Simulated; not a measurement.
# WBr2O2, a composed functional: a self-consistent calculation at fixed positions

Program: an electronic-structure code (development build), plane waves with its own PAW datasets. The cell is a known structure type with other elements put in, then strained and with its atoms displaced. It was generated, and needn't be a real material.

## Input

Lengths are in Å, energies in eV and positions fractional. Keys for the starting density, mixing and convergence are left out.

```yaml
crystal:
  lattice:
    - [0.043478, 3.638702, -0.064909]
    - [3.528184, 0.041735, 0.041293]
    - [1.69424, 1.978421, -7.85775]
  atoms:
    - { symbol: W, position: [0.001609, 0.992765, 0.000477] }
    - { symbol: Br, position: [0.16404, 0.156392, 0.671664] }
    - { symbol: Br, position: [0.848101, 0.841361, 0.322857] }
    - { symbol: O, position: [0.499476, 0.001634, 0.99685] }
    - { symbol: O, position: [0.998622, 0.501212, 0.997953] }
kpoints:
  mp_grid: { grid: [5, 5, 3], shift: [0.5, 0.5, 0.5] }
magnetization:
  spin_polarized: false
scf:
  occupations: { method: gaussian, width: 0.0377 }
  lower_state_search: "off"
hamiltonian:
  pseudopotentials: { kind: paw }
  xc: { exchange: r2scan, correlation: pbesol }
basis:
  ecutwfc: 500
```

## Result

- Free energy: -17149.4760 eV per cell, -3429.8952 eV per atom (its zero depends on the PAW datasets)
- Energy extrapolated to zero smearing: -17149.4760 eV per cell
- Valence electrons: 40
- k-points at the start of the run: 38
- Spin: not polarised

Electrons near each atom are the smooth valence density's integral over a sphere (radii in Å: W 1.40, Br 1.40, O 0.95). The spheres may overlap, only waves up to 11 Å⁻¹ are summed, and the values aren't ionic charges.

| Atom | Electrons |
|---|---|
| W 1 | 14.03 |
| Br 2 | 6.07 |
| Br 3 | 6.08 |
| O 4 | 5.99 |
| O 5 | 6.10 |

Long-wave Fourier components of the smooth valence density, as the integral over the cell of the density times exp(-iG·r), in electrons:

| h k l | d, Å | Re | Im |
|---|---|---|---|
| 0 0 1 | 7.840 | 18.2 | 0.07 |
| 0 0 2 | 3.920 | 14.1 | 0.09 |
| 1 0 1 | 3.571 | 12.1 | -0.20 |
| 1 0 0 | 3.515 | 12.3 | -0.22 |
| 0 1 0 | 3.459 | 12.1 | 0.39 |
| 0 1 1 | 3.423 | 11.6 | 0.46 |
| 1 0 2 | 3.037 | 1.39 | -0.15 |
| 0 1 -1 | 2.957 | 1.50 | 0.37 |
| 1 0 -1 | 2.936 | 1.56 | 0.30 |
| 0 1 2 | 2.892 | 1.54 | 0.10 |
| 0 0 3 | 2.614 | 18.4 | 0.57 |
| 1 1 1 | 2.563 | 1.82 | 0.03 |
| 1 -1 0 | 2.501 | 1.55 | -0.62 |
| 1 1 2 | 2.442 | -3.89 | -0.07 |

This state isn't known to be the ground state.
